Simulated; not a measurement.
# Ni7Tm2RhB2, a composed functional: a self-consistent calculation at fixed positions

Program: an electronic-structure code (development build), plane waves with its own PAW datasets. The cell is a crystal's, with a point defect. It was generated, and needn't be a real material.

## Input

Lengths are in Å, energies in eV and positions fractional. Keys for the starting density, mixing and convergence are left out.

```yaml
crystal:
  lattice:
    - [5.087355, -0.011309, 0.005404]
    - [-2.553471, 4.241083, -0.037271]
    - [0.007536, -0.055666, 6.986074]
  atoms:
    - { symbol: Ni, position: [0.365911, 0.683977, 0.997422] }
    - { symbol: Ni, position: [0.637808, 0.292753, 0.003782] }
    - { symbol: Tm, position: [0.972495, 0.967947, 0.993416] }
    - { symbol: Rh, position: [0.501474, 0.98676, 0.291229] }
    - { symbol: Ni, position: [0.523758, 0.540352, 0.278513] }
    - { symbol: Ni, position: [0.992255, 0.486766, 0.270993] }
    - { symbol: Ni, position: [0.975112, 0.489121, 0.706548] }
    - { symbol: Ni, position: [0.522338, 0.502479, 0.69447] }
    - { symbol: Ni, position: [0.487199, 0.989695, 0.726081] }
    - { symbol: B, position: [0.317488, 0.660802, 0.500963] }
    - { symbol: B, position: [0.694102, 0.34965, 0.504893] }
    - { symbol: Tm, position: [0.015422, 0.978845, 0.487974] }
kpoints:
  mp_grid: { grid: [4, 4, 3], shift: [0.0, 0.0, 0.5] }
magnetization:
  spin_polarized: false
scf:
  occupations: { method: fermi_dirac }
  lower_state_search: standard
hamiltonian:
  pseudopotentials: { kind: paw }
  xc: { exchange: r2scan, correlation: pbe }
basis:
  ecutwfc: 500
```

## Result

- Free energy: -73483.5881 eV per cell, -6123.6323 eV per atom (its zero depends on the PAW datasets)
- Energy extrapolated to zero smearing: -73483.1702 eV per cell
- Valence electrons: 195
- k-points at the start of the run: 26
- Spin: not polarised

Electrons near each atom are the smooth valence density's integral over a sphere (radii in Å: Ni 1.38, Tm 1.40, Rh 1.40, B 1.15). The spheres may overlap, only waves up to 11 Å⁻¹ are summed, and the values aren't ionic charges.

| Atom | Electrons |
|---|---|
| Ni 1 | 17.91 |
| Ni 2 | 17.87 |
| Tm 3 | 20.90 |
| Rh 4 | 16.92 |
| Ni 5 | 18.15 |
| Ni 6 | 18.13 |
| Ni 7 | 18.21 |
| Ni 8 | 18.13 |
| Ni 9 | 18.07 |
| B 10 | 3.12 |
| B 11 | 3.28 |
| Tm 12 | 20.99 |

Long-wave Fourier components of the smooth valence density, as its integral over the cell times exp(-iG·r), in electrons:

| h k l | d, Å | Re | Im |
|---|---|---|---|
| 0 0 1 | 6.985 | 6.67 | -0.17 |
| 1 -1 0 | 4.370 | -9.94 | -3.69 |
| 1 0 0 | 4.353 | -14.1 | 8.32 |
| 0 1 0 | 4.235 | -8.87 | 9.43 |
| 1 -1 1 | 3.722 | -2.74 | 1.68 |
| 1 0 -1 | 3.705 | -11.4 | 6.37 |
| 1 -1 -1 | 3.688 | -14.0 | 8.59 |
| 1 0 1 | 3.683 | -11.1 | 0.03 |
| 0 1 -1 | 3.648 | -2.66 | -3.00 |
| 0 1 1 | 3.596 | 2.83 | 2.36 |
| 0 0 2 | 3.493 | -9.15 | -2.75 |
| 1 -1 2 | 2.742 | 34.6 | -0.58 |
| 1 0 -2 | 2.733 | 28.7 | -6.27 |
| 0 1 -2 | 2.716 | 46.3 | -10.4 |

This state isn't known to be the ground state.
